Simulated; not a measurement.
# Ag5Bi2O6, PBEsol: a self-consistent calculation at fixed positions

Program: an electronic-structure code (development build), plane waves with its own PAW datasets. The cell is a known structure type with other elements put in, then strained and with its atoms displaced. It was generated, and needn't be a real material.

## Input

Lengths are in Å, energies in eV and positions fractional. Keys for the starting density, mixing and convergence are left out.

```yaml
crystal:
  lattice:
    - [2.908273, 5.0393, 0.069242]
    - [-2.941178, 5.058298, 0.021821]
    - [0.051368, 0.056951, 6.351935]
  atoms:
    - { symbol: Ag, position: [2.4e-05, 0.013467, 0.227117] }
    - { symbol: Ag, position: [0.019323, 0.948141, 0.765349] }
    - { symbol: Bi, position: [0.664701, 0.695797, 0.493859] }
    - { symbol: Bi, position: [0.339982, 0.353467, 0.510234] }
    - { symbol: Ag, position: [0.468366, 0.518804, 0.98195] }
    - { symbol: Ag, position: [0.990924, 0.497721, 0.007548] }
    - { symbol: Ag, position: [0.513581, 0.012022, 0.011371] }
    - { symbol: O, position: [0.616266, 0.405172, 0.657097] }
    - { symbol: O, position: [0.008977, 0.600051, 0.683315] }
    - { symbol: O, position: [0.403935, 0.987949, 0.669365] }
    - { symbol: O, position: [0.012836, 0.316855, 0.316265] }
    - { symbol: O, position: [0.395113, 0.606947, 0.295776] }
    - { symbol: O, position: [0.645877, 0.015866, 0.302675] }
kpoints:
  mp_grid: { grid: [4, 4, 3], shift: [0.5, 0.5, 0.0] }
magnetization:
  spin_polarized: false
scf:
  occupations: { method: fermi_dirac }
  lower_state_search: "off"
hamiltonian:
  pseudopotentials: { kind: paw }
  xc: pbesol
basis:
  ecutwfc: 420
```

## Result

- Free energy: -65449.0155 eV per cell, -5034.5397 eV per atom (its zero depends on the PAW datasets)
- Energy extrapolated to zero smearing: -65448.9567 eV per cell
- Valence electrons: 161
- k-points at the start of the run: 24
- Spin: not polarised

Electrons near each atom are the smooth valence density's integral over a sphere (radii in Å: Ag 1.40, Bi 1.40, O 0.95). The spheres may overlap, only waves up to 11 Å⁻¹ are summed, and the values aren't ionic charges.

| Atom | Electrons |
|---|---|
| Ag 1 | 18.34 |
| Ag 2 | 17.97 |
| Bi 3 | 13.16 |
| Bi 4 | 13.15 |
| Ag 5 | 18.15 |
| Ag 6 | 18.06 |
| Ag 7 | 18.11 |
| O 8 | 5.70 |
| O 9 | 5.72 |
| O 10 | 5.69 |
| O 11 | 5.63 |
| O 12 | 5.64 |
| O 13 | 5.67 |

Long-wave Fourier components of the smooth valence density, as its integral over the cell times exp(-iG·r), in electrons:

| h k l | d, Å | Re | Im |
|---|---|---|---|
| 0 0 1 | 6.351 | 16.4 | -0.87 |
| 0 1 0 | 5.076 | 0.07 | 4.34 |
| 1 1 0 | 5.048 | 1.65 | 5.62 |
| 1 0 0 | 5.046 | -0.80 | -1.90 |
| 1 0 1 | 3.996 | 5.30 | -3.28 |
| 1 1 1 | 3.987 | -4.91 | 2.37 |
| 0 1 -1 | 3.975 | 7.81 | 5.36 |
| 0 1 1 | 3.955 | -7.71 | -4.16 |
| 1 1 -1 | 3.917 | 4.61 | 1.70 |
| 1 0 -1 | 3.907 | -1.78 | -0.29 |
| 0 0 2 | 3.175 | 12.1 | -4.49 |
| 1 2 0 | 2.925 | 11.4 | 4.78 |
| 1 -1 0 | 2.924 | 15.8 | 3.91 |
| 2 1 0 | 2.909 | 15.2 | -10.6 |

This state isn't known to be the ground state.
